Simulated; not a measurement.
# TlHgN3O6, PBE: a self-consistent calculation at fixed positions

Program: an electronic-structure code (development build), plane waves with its own PAW datasets. The cell is strained, with displaced atoms. It was generated, and needn't be a real material.

## Input

Lengths are in Å, energies in eV and positions fractional. Keys for the starting density, mixing and convergence are left out.

```yaml
crystal:
  lattice:
    - [5.457282, 0.078006, -0.12041]
    - [0.078006, 5.409237, -0.070573]
    - [-0.12041, -0.070573, 5.153954]
  atoms:
    - { symbol: Tl, position: [0.996786, 0.00224, 0.998759] }
    - { symbol: Hg, position: [0.504295, 0.503217, 0.509638] }
    - { symbol: "N", position: [0.998275, 0.506556, 0.505635] }
    - { symbol: "N", position: [0.49344, 0.996179, 0.500779] }
    - { symbol: "N", position: [0.490371, 0.501868, 0.000986] }
    - { symbol: O, position: [0.004033, 0.249973, 0.505449] }
    - { symbol: O, position: [0.989909, 0.764255, 0.50078] }
    - { symbol: O, position: [0.498028, 0.000923, 0.229317] }
    - { symbol: O, position: [0.494578, 0.007202, 0.752207] }
    - { symbol: O, position: [0.242899, 0.501028, 0.994476] }
    - { symbol: O, position: [0.750295, 0.50908, 0.996855] }
kpoints:
  mp_grid: { grid: [4, 4, 4], shift: [0.5, 0.0, 0.5] }
magnetization:
  spin_polarized: false
scf:
  occupations: { method: fermi_dirac }
  lower_state_search: "off"
hamiltonian:
  pseudopotentials: { kind: paw }
  xc: pbe
basis:
  ecutwfc: 420
```

## Result

- Free energy: -29789.8161 eV per cell, -2708.1651 eV per atom (its zero depends on the PAW datasets)
- Energy extrapolated to zero smearing: -29789.5880 eV per cell
- Valence electrons: 84
- k-points at the start of the run: 32
- Spin: not polarised

Electrons near each atom are the smooth valence density's integral over a sphere (radii in Å: Tl 1.40, Hg 1.40, N 1.02, O 0.95). The spheres may overlap, only waves up to 11 Å⁻¹ are summed, and the values aren't ionic charges.

| Atom | Electrons |
|---|---|
| Tl 1 | 11.10 |
| Hg 2 | 18.52 |
| N 3 | 5.12 |
| N 4 | 5.35 |
| N 5 | 5.17 |
| O 6 | 5.57 |
| O 7 | 5.56 |
| O 8 | 5.54 |
| O 9 | 5.73 |
| O 10 | 5.63 |
| O 11 | 5.53 |

Long-wave Fourier components of the smooth valence density, as its integral over the cell times exp(-iG·r), in electrons:

| h k l | d, Å | Re | Im |
|---|---|---|---|
| 1 0 0 | 5.451 | -10.7 | 0.26 |
| 0 1 0 | 5.406 | -10.5 | 0.58 |
| 0 0 1 | 5.149 | -10.0 | 1.73 |
| 1 1 0 | 3.893 | 9.58 | -0.59 |
| 1 0 -1 | 3.830 | 9.23 | -0.01 |
| 1 -1 0 | 3.786 | 10.7 | -0.23 |
| 0 1 -1 | 3.777 | 9.74 | 0.83 |
| 0 1 1 | 3.681 | 10.1 | -1.47 |
| 1 0 1 | 3.662 | 9.19 | -0.94 |
| 1 1 -1 | 3.184 | 2.80 | 0.33 |
| 1 -1 -1 | 3.070 | 2.25 | 0.01 |
| 1 1 1 | 3.032 | 2.65 | 1.54 |
| 1 -1 1 | 3.031 | 2.38 | 1.29 |
| 2 0 0 | 2.726 | 33.9 | 0.58 |

This state isn't known to be the ground state.
